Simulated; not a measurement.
# La2Al7Co2In, PBE: a self-consistent calculation at fixed positions

Program: an electronic-structure code (development build), plane waves with its own PAW datasets. The cell is a crystal's, with a point defect. It was generated, and needn't be a real material.

## Input

Lengths are in Å, energies in eV and positions fractional. Keys for the starting density, mixing and convergence are left out.

```yaml
crystal:
  lattice:
    - [8.173149, -0.102362, 0.014517]
    - [-0.054258, 4.209094, 0.030013]
    - [0.013239, 0.051636, 7.447971]
  atoms:
    - { symbol: La, position: [0.234992, 0.047677, 0.413237] }
    - { symbol: La, position: [0.771868, 0.005404, 0.594708] }
    - { symbol: Al, position: [0.9763, 0.069572, 0.008838] }
    - { symbol: Al, position: [0.51575, 0.016056, 0.984432] }
    - { symbol: Al, position: [0.278941, 0.450879, 0.038117] }
    - { symbol: Al, position: [0.721059, 0.563863, 0.98304] }
    - { symbol: Co, position: [0.244767, 0.984801, 0.767551] }
    - { symbol: Co, position: [0.745254, 0.990066, 0.153157] }
    - { symbol: Al, position: [0.068237, 0.476572, 0.702742] }
    - { symbol: In, position: [0.400786, 0.523047, 0.718935] }
    - { symbol: Al, position: [0.607032, 0.466044, 0.310467] }
    - { symbol: Al, position: [0.934829, 0.434656, 0.31494] }
kpoints:
  mp_grid: { grid: [3, 4, 3], shift: [0.0, 0.5, 0.5] }
magnetization:
  spin_polarized: false
scf:
  occupations: { method: fermi_dirac }
  lower_state_search: "off"
hamiltonian:
  pseudopotentials: { kind: paw }
  xc: pbe
basis:
  ecutwfc: 420
```

## Result

- Free energy: -32114.6059 eV per cell, -2676.2172 eV per atom (its zero depends on the PAW datasets)
- Energy extrapolated to zero smearing: -32114.4928 eV per cell
- Valence electrons: 90
- k-points at the start of the run: 18
- Spin: not polarised

Electrons near each atom are the smooth valence density's integral over a sphere (radii in Å: La 1.40, Al 1.40, Co 1.39, In 1.40). The spheres may overlap, only waves up to 11 Å⁻¹ are summed, and the values aren't ionic charges.

| Atom | Electrons |
|---|---|
| La 1 | 8.28 |
| La 2 | 8.21 |
| Al 3 | 2.09 |
| Al 4 | 2.17 |
| Al 5 | 1.96 |
| Al 6 | 2.26 |
| Co 7 | 16.83 |
| Co 8 | 17.03 |
| Al 9 | 2.07 |
| In 10 | 11.74 |
| Al 11 | 2.01 |
| Al 12 | 2.01 |

Long-wave Fourier components of the smooth valence density, as its integral over the cell times exp(-iG·r), in electrons:

| h k l | d, Å | Re | Im |
|---|---|---|---|
| 1 0 0 | 8.171 | -5.79 | -4.91 |
| 0 0 1 | 7.447 | 0.14 | 12.4 |
| 1 0 1 | 5.515 | 26.5 | 2.34 |
| 1 0 -1 | 5.494 | -29.2 | 14.9 |
| 0 1 0 | 4.208 | 27.9 | -0.04 |
| 2 0 0 | 4.086 | -35.7 | 6.52 |
| 1 -1 0 | 3.780 | 8.46 | 7.07 |
| 0 0 2 | 3.724 | -20.5 | -13.1 |
| 1 1 0 | 3.703 | 7.07 | 3.10 |
| 0 1 1 | 3.686 | 0.21 | -3.11 |
| 0 1 -1 | 3.642 | 6.56 | 6.75 |
| 2 0 1 | 3.588 | -10.4 | -1.97 |
| 2 0 -1 | 3.576 | 6.77 | -2.34 |
| 1 0 2 | 3.393 | 26.5 | 14.9 |

This state isn't known to be the ground state.
